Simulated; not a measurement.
# Ni2Mo2O6, PBE: a self-consistent calculation at fixed positions

Program: an electronic-structure code (development build), plane waves with its own PAW datasets. The cell is a known structure type with other elements put in, then strained and with its atoms displaced. It was generated, and needn't be a real material.

## Input

Lengths are in Å, energies in eV and positions fractional. Keys for the starting density, mixing and convergence are left out.

```yaml
crystal:
  lattice:
    - [2.276183, -1.626312, -3.964923]
    - [-0.149043, 3.108248, -4.151401]
    - [3.235685, 1.5476, 4.10618]
  atoms:
    - { symbol: Ni, position: [0.395468, 0.265753, 0.059223] }
    - { symbol: Ni, position: [0.618098, 0.700117, 0.957241] }
    - { symbol: Mo, position: [0.157316, 0.138017, 0.39374] }
    - { symbol: Mo, position: [0.792114, 0.818426, 0.520944] }
    - { symbol: O, position: [0.545831, 0.950606, 0.742242] }
    - { symbol: O, position: [0.266157, 0.579816, 0.78769] }
    - { symbol: O, position: [0.921091, 0.227304, 0.706464] }
    - { symbol: O, position: [0.431919, 0.052355, 0.195724] }
    - { symbol: O, position: [0.788227, 0.43966, 0.276983] }
    - { symbol: O, position: [0.088244, 0.752256, 0.237601] }
kpoints:
  mp_grid: { grid: [4, 4, 4], shift: [0.0, 0.5, 0.5] }
magnetization:
  spin_polarized: false
scf:
  occupations: { method: fermi_dirac }
  lower_state_search: "off"
hamiltonian:
  pseudopotentials: { kind: paw }
  xc: pbe
basis:
  ecutwfc: 420
```

## Result

- Free energy: -24989.0133 eV per cell, -2498.9013 eV per atom (its zero depends on the PAW datasets)
- Energy extrapolated to zero smearing: -24988.9176 eV per cell
- Valence electrons: 100
- k-points at the start of the run: 32
- Spin: not polarised

Electrons near each atom are the smooth valence density's integral over a sphere (radii in Å: Ni 1.38, Mo 1.40, O 0.95). The spheres may overlap, only waves up to 11 Å⁻¹ are summed, and the values aren't ionic charges.

| Atom | Electrons |
|---|---|
| Ni 1 | 19.10 |
| Ni 2 | 18.44 |
| Mo 3 | 13.39 |
| Mo 4 | 13.50 |
| O 5 | 5.86 |
| O 6 | 5.61 |
| O 7 | 5.58 |
| O 8 | 6.17 |
| O 9 | 5.89 |
| O 10 | 5.65 |

Long-wave Fourier components of the smooth valence density, as its integral over the cell times exp(-iG·r), in electrons:

| h k l | d, Å | Re | Im |
|---|---|---|---|
| 0 0 1 | 4.657 | 12.0 | -6.49 |
| 0 1 0 | 4.414 | 5.78 | 1.35 |
| 1 0 0 | 4.168 | -15.3 | 1.17 |
| 1 1 -1 | 4.063 | -6.14 | -1.03 |
| 0 1 -1 | 3.885 | -1.52 | 1.79 |
| 1 0 -1 | 3.687 | -19.5 | -1.59 |
| 1 1 0 | 3.633 | -23.9 | -4.99 |
| 0 1 1 | 2.788 | -20.8 | -2.61 |
| 1 0 1 | 2.734 | -33.9 | -6.69 |
| 1 1 -2 | 2.696 | -33.9 | -2.68 |
| 1 -1 0 | 2.654 | 19.1 | -2.44 |
| 1 2 -1 | 2.580 | 18.4 | 7.91 |
| 2 1 -1 | 2.425 | 26.3 | 4.90 |
| 0 1 -2 | 2.402 | 9.17 | 7.59 |

This state isn't known to be the ground state.
